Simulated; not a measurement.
# S2PtRb2, PBE: a self-consistent calculation at fixed positions

Program: an electronic-structure code (development build), plane waves with its own PAW datasets. The cell is strained, with displaced atoms. It was generated, and needn't be a real material.

## Input

Lengths are in Å, energies in eV and positions fractional. Keys for the starting density, mixing and convergence are left out.

```yaml
crystal:
  lattice:
    - [-0.018845, 0.02345, 3.625057]
    - [4.783771, -3.589019, 1.763368]
    - [4.867432, 3.676296, -1.814467]
  atoms:
    - { symbol: S, position: [0.694649, 0.818469, 0.232136] }
    - { symbol: S, position: [0.317002, 0.201364, 0.792485] }
    - { symbol: Pt, position: [0.0054, 0.981004, 0.003015] }
    - { symbol: Rb, position: [0.531039, 0.692194, 0.681591] }
    - { symbol: Rb, position: [0.463924, 0.343626, 0.289653] }
kpoints:
  mp_grid: { grid: [6, 3, 3], shift: [0.0, 0.0, 0.5] }
magnetization:
  spin_polarized: false
scf:
  occupations: { method: gaussian, width: 0.0233 }
  lower_state_search: "off"
hamiltonian:
  pseudopotentials: { kind: paw }
  xc: pbe
basis:
  ecutwfc: 420
```

## Result

- Free energy: -20866.1632 eV per cell, -4173.2326 eV per atom (its zero depends on the PAW datasets)
- Energy extrapolated to zero smearing: -20866.1632 eV per cell
- Valence electrons: 48
- k-points at the start of the run: 28
- Spin: not polarised

Electrons near each atom are the smooth valence density's integral over a sphere (radii in Å: S 1.32, Pt 1.40, Rb 1.40). The spheres may overlap, only waves up to 11 Å⁻¹ are summed, and the values aren't ionic charges.

| Atom | Electrons |
|---|---|
| S 1 | 5.52 |
| S 2 | 5.42 |
| Pt 3 | 17.18 |
| Rb 4 | 7.50 |
| Rb 5 | 7.49 |

Long-wave Fourier components of the smooth valence density, as the integral over the cell of the density times exp(-iG·r), in electrons:

| h k l | d, Å | Re | Im |
|---|---|---|---|
| 0 0 1 | 5.867 | 12.8 | -0.85 |
| 0 1 0 | 5.766 | 12.6 | 2.35 |
| 0 1 1 | 4.825 | 14.5 | 0.47 |
| 0 1 -1 | 3.644 | 16.5 | -0.41 |
| 1 0 -1 | 3.405 | 10.7 | -0.85 |
| 1 1 0 | 3.381 | 8.04 | 1.47 |
| 1 0 0 | 3.263 | 0.47 | -0.47 |
| 1 1 -1 | 3.229 | 1.68 | 2.93 |
| 0 1 2 | 2.962 | 18.0 | 1.32 |
| 0 0 2 | 2.933 | -0.27 | -0.79 |
| 0 2 1 | 2.923 | 20.2 | 0.74 |
| 0 2 0 | 2.883 | 2.02 | 3.90 |
| 1 0 -2 | 2.705 | 14.4 | -0.72 |
| 1 -1 -1 | 2.704 | 11.2 | -1.41 |

This state isn't known to be the ground state.
